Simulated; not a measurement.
# PbB3C4, PBE: a self-consistent calculation at fixed positions

Program: an electronic-structure code (development build), plane waves with its own PAW datasets. The cell is a known structure type with other elements put in, then strained and with its atoms displaced. It was generated, and needn't be a real material.

## Input

Lengths are in Å, energies in eV and positions fractional. Keys for the starting density, mixing and convergence are left out.

```yaml
crystal:
  lattice:
    - [0.011234, 4.166783, 0.032037]
    - [3.235186, 0.008637, -0.036016]
    - [1.687868, 2.043491, -5.784696]
  atoms:
    - { symbol: Pb, position: [0.006799, 0.496314, 0.999359] }
    - { symbol: B, position: [0.504053, 0.983237, 0.006785] }
    - { symbol: B, position: [0.80084, 0.818778, 0.37343] }
    - { symbol: B, position: [0.191411, 0.191351, 0.622306] }
    - { symbol: C, position: [0.462913, 0.610729, 0.753842] }
    - { symbol: C, position: [0.793603, 0.631068, 0.754313] }
    - { symbol: C, position: [0.536541, 0.375317, 0.250643] }
    - { symbol: C, position: [0.207747, 0.382072, 0.244508] }
kpoints:
  mp_grid: { grid: [5, 6, 3], shift: [0.5, 0.5, 0.0] }
magnetization:
  spin_polarized: false
scf:
  occupations: { method: gaussian, width: 0.2543 }
  lower_state_search: "off"
hamiltonian:
  pseudopotentials: { kind: paw }
  xc: pbe
basis:
  ecutwfc: 420
```

## Result

- Free energy: -13353.8416 eV per cell, -1669.2302 eV per atom (its zero depends on the PAW datasets)
- Energy extrapolated to zero smearing: -13353.8118 eV per cell
- Valence electrons: 39
- k-points at the start of the run: 45
- Spin: not polarised

Electrons near each atom are the smooth valence density's integral over a sphere (radii in Å: Pb 1.40, B 1.15, C 1.06). The spheres may overlap, only waves up to 11 Å⁻¹ are summed, and the values aren't ionic charges.

| Atom | Electrons |
|---|---|
| Pb 1 | 13.15 |
| B 2 | 2.47 |
| B 3 | 2.20 |
| B 4 | 2.20 |
| C 5 | 4.15 |
| C 6 | 4.17 |
| C 7 | 4.13 |
| C 8 | 4.21 |

Long-wave Fourier components of the smooth valence density, as its integral over the cell times exp(-iG·r), in electrons:

| h k l | d, Å | Re | Im |
|---|---|---|---|
| 0 0 1 | 5.781 | 10.7 | -0.09 |
| 1 0 0 | 3.939 | 4.76 | -0.34 |
| 1 0 1 | 3.901 | 4.85 | -0.21 |
| 0 1 1 | 3.133 | -12.2 | -0.12 |
| 0 1 0 | 3.097 | -12.3 | -0.10 |
| 0 0 2 | 2.891 | -0.63 | 0.05 |
| 1 0 -1 | 2.851 | 6.97 | -0.40 |
| 1 0 2 | 2.808 | 6.48 | -0.33 |
| 1 1 1 | 2.562 | -1.95 | 0.07 |
| 1 -1 0 | 2.548 | -1.58 | 0.59 |
| 0 1 2 | 2.505 | -1.61 | -0.21 |
| 0 1 -1 | 2.451 | -1.74 | 0.09 |
| 1 -1 -1 | 2.355 | -7.34 | 0.24 |
| 1 1 2 | 2.349 | -7.04 | -0.10 |

This state isn't known to be the ground state.
